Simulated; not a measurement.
# MnNbF6, r2SCANh: a self-consistent calculation at fixed positions

Program: an electronic-structure code (development build), plane waves with its own PAW datasets. The cell is strained, with displaced atoms. It was generated, and needn't be a real material.

## Input

Lengths are in Å, energies in eV and positions fractional. Keys for the starting density, mixing and convergence are left out.

```yaml
crystal:
  lattice:
    - [5.213646, 0.016956, -0.132196]
    - [-2.592139, 4.484562, 0.101357]
    - [-0.127616, -2.959069, 4.834896]
  atoms:
    - { symbol: Mn, position: [0.504103, 0.942343, 0.48389] }
    - { symbol: Nb, position: [0.024842, 0.031544, 0.009924] }
    - { symbol: F, position: [0.341725, 0.471881, 0.224883] }
    - { symbol: F, position: [0.780461, 0.117448, 0.265464] }
    - { symbol: F, position: [0.114823, 0.919965, 0.250879] }
    - { symbol: F, position: [0.689141, 0.520168, 0.76234] }
    - { symbol: F, position: [0.17828, 0.894874, 0.720444] }
    - { symbol: F, position: [0.845574, 0.062, 0.736889] }
kpoints:
  mp_grid: { grid: [3, 3, 2], shift: [0, 0, 0] }
magnetization:
  spin_polarized: false
scf:
  occupations: { method: fermi_dirac, width: 0.013 }
hamiltonian:
  pseudopotentials: { kind: paw }
  xc: r2scanh
basis:
  ecutwfc: 500
```

## Result

The hybrid ran on the mesh above. Its free energy and density were then corrected to a 4×5×4 mesh, by adding the change that an r2SCAN run showed between the two meshes.

- Free energy: -13325.7758 eV per cell, -1665.7220 eV per atom (its zero depends on the PAW datasets)
- Valence electrons: 70
- k-points at the start of the run: 10
- Spin: not polarised

Electrons near each atom are the smooth valence density's integral over a sphere (radii in Å: Mn 1.40, Nb 1.40, F 0.96). The spheres may overlap, only waves up to 11 Å⁻¹ are summed, and the values aren't ionic charges.

| Atom | Electrons |
|---|---|
| Mn 1 | 14.63 |
| Nb 2 | 12.67 |
| F 3 | 6.91 |
| F 4 | 6.77 |
| F 5 | 6.83 |
| F 6 | 6.76 |
| F 7 | 6.81 |
| F 8 | 6.86 |

Long-wave Fourier components of the smooth valence density, as the integral over the cell of the density times exp(-iG·r), in electrons:

| h k l | d, Å | Re | Im |
|---|---|---|---|
| 0 0 1 | 4.853 | -4.16 | -1.80 |
| 1 -1 0 | 4.355 | 3.73 | 3.49 |
| 1 0 0 | 4.274 | 2.87 | 1.22 |
| 0 1 -1 | 4.274 | -1.92 | -4.86 |
| 1 0 -1 | 3.902 | 26.6 | -3.86 |
| 0 1 0 | 3.850 | 27.1 | 2.53 |
| 1 -1 1 | 3.740 | 29.4 | -3.04 |
| 1 -1 -1 | 2.901 | 8.44 | -3.84 |
| 0 1 -2 | 2.807 | 7.76 | 2.00 |
| 1 0 1 | 2.788 | 7.29 | 0.27 |
| 1 1 -1 | 2.604 | 2.71 | 1.80 |
| 2 -1 0 | 2.604 | 3.83 | -9.52 |
| 1 -2 1 | 2.588 | 1.16 | -2.98 |
| 1 0 -2 | 2.488 | -4.86 | 0.46 |

This state isn't known to be the ground state. Spin polarisation was switched off, and a magnetic state may lie much lower.
